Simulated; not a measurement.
# Li2Mn4Pd8, PBE +U: a self-consistent calculation at fixed positions

Program: an electronic-structure code (development build), plane waves with its own PAW datasets. The cell is a known structure type with other elements put in, at an estimated volume. It was generated, and needn't be a real material.

## Input

Lengths are in Å, energies in eV and positions fractional. Keys for the starting density, mixing and convergence are left out.

```yaml
crystal:
  lattice:
    - [0.0, 4.57310456, 4.57310456]
    - [4.57310456, 0.0, 4.57310456]
    - [4.57310456, 4.57310456, 0.0]
  atoms:
    - { symbol: Li, position: [0.125, 0.125, 0.125] }
    - { symbol: Li, position: [0.875, 0.875, 0.875] }
    - { symbol: Mn, position: [0.5, 0.5, 0.5], spin: 4.5 }
    - { symbol: Mn, position: [0.0, 0.5, 0.5], spin: -4.5 }
    - { symbol: Mn, position: [0.5, 0.5, 0.0], spin: -4.5 }
    - { symbol: Mn, position: [0.5, 0.0, 0.5], spin: 4.5 }
    - { symbol: Pd, position: [0.261, 0.261, 0.261], spin: -1.0 }
    - { symbol: Pd, position: [0.283, 0.739, 0.739], spin: 1.0 }
    - { symbol: Pd, position: [0.261, 0.261, 0.717], spin: 1.0 }
    - { symbol: Pd, position: [0.739, 0.283, 0.739], spin: -1.0 }
    - { symbol: Pd, position: [0.717, 0.261, 0.261], spin: 1.0 }
    - { symbol: Pd, position: [0.739, 0.739, 0.739], spin: 1.0 }
    - { symbol: Pd, position: [0.261, 0.717, 0.261], spin: -1.0 }
    - { symbol: Pd, position: [0.739, 0.739, 0.283], spin: 1.0 }
kpoints:
  mp_grid: { grid: [4, 4, 4], shift: [0.0, 0.0, 0.0] }
magnetization:
  spin_polarized: true
scf:
  occupations: { method: fermi_dirac }
hamiltonian:
  pseudopotentials: { kind: paw }
  xc: pbe
  hubbard:
    projectors: atomic
    sites:
      - { species: Mn, l: d, u_eff: 2.13 }
      - { species: Pd, l: d, u_eff: 3.33 }
basis:
  ecutwfc: 420
```

## Result

- Free energy: -71760.2175 eV per cell, -5125.7298 eV per atom (its zero depends on the PAW datasets)
- Energy extrapolated to zero smearing: -71760.1531 eV per cell
- Valence electrons: 210
- k-points at the start of the run: 24
- Spin: collinear

Electrons near each atom are the smooth valence density's integral over a sphere (radii in Å: Li 1.40, Mn 1.40, Pd 1.40). The spheres may overlap, only waves up to 11 Å⁻¹ are summed, and the values aren't ionic charges. The spin moments are the program's own, from other spheres that don't overlap.

| Atom | Electrons | Spin moment, μB |
|---|---|---|
| Li 1 | 4.17 | 0.00 |
| Li 2 | 4.17 | 0.00 |
| Mn 3 | 16.13 | 3.40 |
| Mn 4 | 16.13 | -3.40 |
| Mn 5 | 16.13 | -3.40 |
| Mn 6 | 16.13 | 3.40 |
| Pd 7 | 17.89 | -0.07 |
| Pd 8 | 17.89 | 0.07 |
| Pd 9 | 17.89 | 0.07 |
| Pd 10 | 17.89 | -0.07 |
| Pd 11 | 17.89 | 0.07 |
| Pd 12 | 17.89 | -0.07 |
| Pd 13 | 17.89 | -0.07 |
| Pd 14 | 17.89 | 0.07 |

Long-wave Fourier components of the smooth valence density, as its integral over the cell times exp(-iG·r), in electrons:

| h k l | d, Å | Re | Im |
|---|---|---|---|
| 0 0 1 | 5.281 | -35.5 | 0.00 |
| 0 1 0 | 5.281 | -35.5 | 0.00 |
| 1 0 0 | 5.281 | -35.5 | 0.00 |
| 1 1 1 | 5.281 | 35.5 | 0.00 |
| 0 1 -1 | 3.234 | 5.79 | 0.00 |
| 1 0 -1 | 3.234 | 5.80 | 0.00 |
| 1 1 2 | 3.234 | -5.79 | 0.00 |
| 1 -1 0 | 3.234 | 5.79 | 0.00 |
| 1 2 1 | 3.234 | -5.80 | 0.00 |
| 2 1 1 | 3.234 | -5.79 | 0.00 |
| 0 1 2 | 2.758 | -19.0 | 0.00 |
| 0 2 1 | 2.758 | -19.0 | 0.00 |
| 1 0 2 | 2.758 | -19.0 | 0.00 |
| 1 1 -1 | 2.758 | 19.0 | 0.00 |

This state isn't known to be the ground state.
